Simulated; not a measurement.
# I6Tl2Pd, r2SCAN: a self-consistent calculation at fixed positions

Program: an electronic-structure code (development build), plane waves with its own PAW datasets. The cell is a known structure type with other elements put in, then strained and with its atoms displaced. It was generated, and needn't be a real material.

## Input

Lengths are in Å, energies in eV and positions fractional. Keys for the starting density, mixing and convergence are left out.

```yaml
crystal:
  lattice:
    - [-0.109711, 5.670552, 5.452564]
    - [5.438147, 0.042926, 5.299928]
    - [5.462269, 5.542038, 0.018804]
  atoms:
    - { symbol: I, position: [0.750861, 0.266258, 0.24768] }
    - { symbol: I, position: [0.197817, 0.737052, 0.26321] }
    - { symbol: I, position: [0.247717, 0.756569, 0.770165] }
    - { symbol: I, position: [0.759494, 0.244043, 0.783594] }
    - { symbol: I, position: [0.248768, 0.23253, 0.722607] }
    - { symbol: I, position: [0.770763, 0.771087, 0.249611] }
    - { symbol: Tl, position: [0.197531, 0.257437, 0.269805] }
    - { symbol: Tl, position: [0.696027, 0.777904, 0.743661] }
    - { symbol: Pd, position: [0.998046, 0.042458, 0.96275] }
kpoints:
  mp_grid: { grid: [3, 3, 3], shift: [0.5, 0.5, 0.0] }
magnetization:
  spin_polarized: false
scf:
  occupations: { method: methfessel_paxton, width: 0.2287 }
  lower_state_search: "off"
hamiltonian:
  pseudopotentials: { kind: paw }
  xc: r2scan
basis:
  ecutwfc: 500
```

## Result

- Free energy: -75073.2333 eV per cell, -8341.4704 eV per atom (its zero depends on the PAW datasets)
- Energy extrapolated to zero smearing: -75073.2387 eV per cell
- Valence electrons: 146
- k-points at the start of the run: 14
- Spin: not polarised

Electrons near each atom are the smooth valence density's integral over a sphere (radii in Å: I 1.40, Tl 1.40, Pd 1.40). The spheres may overlap, only waves up to 11 Å⁻¹ are summed, and the values aren't ionic charges.

| Atom | Electrons |
|---|---|
| I 1 | 15.06 |
| I 2 | 15.07 |
| I 3 | 15.08 |
| I 4 | 15.22 |
| I 5 | 15.20 |
| I 6 | 15.09 |
| Tl 7 | 11.09 |
| Tl 8 | 11.10 |
| Pd 9 | 17.64 |

Long-wave Fourier components of the smooth valence density, as its integral over the cell times exp(-iG·r), in electrons:

| h k l | d, Å | Re | Im |
|---|---|---|---|
| 1 0 0 | 6.483 | 24.1 | 0.83 |
| 1 1 1 | 6.312 | 33.7 | 0.12 |
| 0 0 1 | 6.285 | 15.3 | 3.08 |
| 0 1 0 | 6.243 | 18.9 | -4.33 |
| 1 0 1 | 5.582 | 24.3 | -2.53 |
| 0 1 1 | 5.503 | 22.8 | 5.93 |
| 1 1 0 | 5.364 | 22.4 | -3.02 |
| 1 -1 0 | 3.949 | 4.50 | 6.38 |
| 2 1 1 | 3.929 | 8.40 | 2.70 |
| 1 1 2 | 3.890 | 6.10 | 14.2 |
| 1 0 -1 | 3.889 | 3.94 | 12.1 |
| 0 1 -1 | 3.809 | 4.79 | -10.6 |
| 1 2 1 | 3.795 | 6.69 | 4.36 |
| 2 0 1 | 3.401 | 7.52 | 2.70 |

This state isn't known to be the ground state.
